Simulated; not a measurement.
# Cu2Sr3Zn2P4Cl, r2SCAN: a self-consistent calculation at fixed positions

Program: an electronic-structure code (development build), plane waves with its own PAW datasets. The cell is a crystal's, with a point defect. It was generated, and needn't be a real material.

## Input

Lengths are in Å, energies in eV and positions fractional. Keys for the starting density, mixing and convergence are left out.

```yaml
crystal:
  lattice:
    - [4.379468, -0.011345, -0.067755]
    - [-2.199559, 3.689662, -0.04153]
    - [-0.24529, -0.315224, 15.896208]
  atoms:
    - { symbol: Cu, position: [0.350726, 0.71894, 0.119329] }
    - { symbol: Cu, position: [0.708135, 0.363174, 0.863309] }
    - { symbol: Sr, position: [0.950322, 0.946351, 0.990544] }
    - { symbol: Zn, position: [0.271067, 0.615922, 0.564381] }
    - { symbol: Zn, position: [0.658789, 0.32444, 0.432368] }
    - { symbol: P, position: [0.289299, 0.664067, 0.877367] }
    - { symbol: P, position: [0.642716, 0.312497, 0.119062] }
    - { symbol: Sr, position: [0.022832, 0.075909, 0.27993] }
    - { symbol: Sr, position: [0.920796, 0.960585, 0.731563] }
    - { symbol: P, position: [0.33769, 0.71063, 0.369951] }
    - { symbol: P, position: [0.710111, 0.330081, 0.62057] }
    - { symbol: Cl, position: [0.035344, 0.988803, 0.521256] }
kpoints:
  mp_grid: { grid: [5, 5, 2], shift: [0.5, 0.0, 0.0] }
magnetization:
  spin_polarized: false
scf:
  occupations: { method: fermi_dirac }
  lower_state_search: "off"
hamiltonian:
  pseudopotentials: { kind: paw }
  xc: r2scan
basis:
  ecutwfc: 500
```

## Result

- Free energy: -34705.6837 eV per cell, -2892.1403 eV per atom (its zero depends on the PAW datasets)
- Energy extrapolated to zero smearing: -34705.6155 eV per cell
- Valence electrons: 119
- k-points at the start of the run: 26
- Spin: not polarised

Electrons near each atom are the smooth valence density's integral over a sphere (radii in Å: Cu 1.40, Sr 1.40, Zn 1.40, P 1.39, Cl 1.28). The spheres may overlap, only waves up to 11 Å⁻¹ are summed, and the values aren't ionic charges.

| Atom | Electrons |
|---|---|
| Cu 1 | 18.52 |
| Cu 2 | 18.59 |
| Sr 3 | 8.08 |
| Zn 4 | 11.25 |
| Zn 5 | 11.02 |
| P 6 | 4.59 |
| P 7 | 4.50 |
| Sr 8 | 8.08 |
| Sr 9 | 8.08 |
| P 10 | 4.53 |
| P 11 | 4.52 |
| Cl 12 | 6.34 |

Long-wave Fourier components of the smooth valence density, as its integral over the cell times exp(-iG·r), in electrons:

| h k l | d, Å | Re | Im |
|---|---|---|---|
| 0 0 1 | 15.881 | 4.55 | 2.65 |
| 0 0 2 | 7.940 | 12.5 | 0.71 |
| 0 0 3 | 5.294 | -23.0 | -1.30 |
| 0 0 4 | 3.970 | -24.8 | -10.4 |
| 1 -1 0 | 3.773 | -15.6 | -0.20 |
| 1 0 0 | 3.753 | -3.48 | 3.68 |
| 1 0 -1 | 3.691 | 12.6 | -2.56 |
| 0 1 0 | 3.682 | -8.33 | 2.59 |
| 1 -1 -1 | 3.676 | -16.2 | -0.67 |
| 1 -1 1 | 3.666 | 7.50 | 1.55 |
| 0 1 -1 | 3.619 | -9.61 | 13.0 |
| 1 0 1 | 3.614 | -21.5 | 10.3 |
| 0 1 1 | 3.555 | 10.1 | 1.02 |
| 1 0 -2 | 3.457 | 25.5 | -7.95 |

This state isn't known to be the ground state.
